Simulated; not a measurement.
# IrLa2In8, a composed functional: a self-consistent calculation at fixed positions

Program: an electronic-structure code (development build), plane waves with its own PAW datasets. The cell is a known structure type with other elements put in, at an estimated volume. It was generated, and needn't be a real material.

## Input

Lengths are in Å, energies in eV and positions fractional. Keys for the starting density, mixing and convergence are left out.

```yaml
crystal:
  lattice:
    - [4.731706, 0.0, 0.0]
    - [0.0, 4.731706, 0.0]
    - [0.0, 0.0, 12.35349]
  atoms:
    - { symbol: Ir, position: [0.0, 0.0, 0.5] }
    - { symbol: La, position: [0.0, 0.0, 0.80602] }
    - { symbol: La, position: [0.0, 0.0, 0.19398] }
    - { symbol: In, position: [0.5, 0.0, 0.0] }
    - { symbol: In, position: [0.0, 0.5, 0.0] }
    - { symbol: In, position: [0.0, 0.5, 0.61993] }
    - { symbol: In, position: [0.5, 0.0, 0.61993] }
    - { symbol: In, position: [0.0, 0.5, 0.38007] }
    - { symbol: In, position: [0.5, 0.0, 0.38007] }
    - { symbol: In, position: [0.5, 0.5, 0.80562] }
    - { symbol: In, position: [0.5, 0.5, 0.19438] }
kpoints:
  mp_grid: { grid: [4, 4, 2], shift: [0.5, 0.5, 0.0] }
magnetization:
  spin_polarized: false
scf:
  occupations: { method: fermi_dirac }
  lower_state_search: "off"
hamiltonian:
  pseudopotentials: { kind: paw }
  xc: { exchange: r2scan, correlation: pbe }
basis:
  ecutwfc: 500
```

## Result

- Free energy: -69372.4182 eV per cell, -6306.5835 eV per atom (its zero depends on the PAW datasets)
- Energy extrapolated to zero smearing: -69372.3361 eV per cell
- Valence electrons: 143
- k-points at the start of the run: 6
- Spin: not polarised

Electrons near each atom are the smooth valence density's integral over a sphere (radii in Å: Ir 1.40, La 1.40, In 1.40). The spheres may overlap, only waves up to 11 Å⁻¹ are summed, and the values aren't ionic charges.

| Atom | Electrons |
|---|---|
| Ir 1 | 15.99 |
| La 2 | 8.26 |
| La 3 | 8.26 |
| In 4 | 11.41 |
| In 5 | 11.41 |
| In 6 | 11.49 |
| In 7 | 11.49 |
| In 8 | 11.49 |
| In 9 | 11.49 |
| In 10 | 11.44 |
| In 11 | 11.44 |

Long-wave Fourier components of the smooth valence density, as its integral over the cell times exp(-iG·r), in electrons:

| h k l | d, Å | Re | Im |
|---|---|---|---|
| 0 0 1 | 12.354 | -12.3 | 0.00 |
| 0 0 2 | 6.177 | 10.2 | 0.00 |
| 0 1 0 | 4.732 | 7.43 | 0.00 |
| 1 0 0 | 4.732 | 7.43 | 0.00 |
| 0 1 1 | 4.419 | -15.5 | 0.00 |
| 0 1 -1 | 4.419 | -15.5 | 0.00 |
| 1 0 1 | 4.419 | -15.5 | 0.00 |
| 1 0 -1 | 4.419 | -15.5 | 0.00 |
| 0 0 3 | 4.118 | 3.11 | 0.00 |
| 0 1 2 | 3.756 | 17.5 | 0.00 |
| 0 1 -2 | 3.756 | 17.5 | 0.00 |
| 1 0 2 | 3.756 | 17.5 | 0.00 |
| 1 0 -2 | 3.756 | 17.5 | 0.00 |
| 1 1 0 | 3.346 | -12.8 | 0.00 |

This state isn't known to be the ground state.
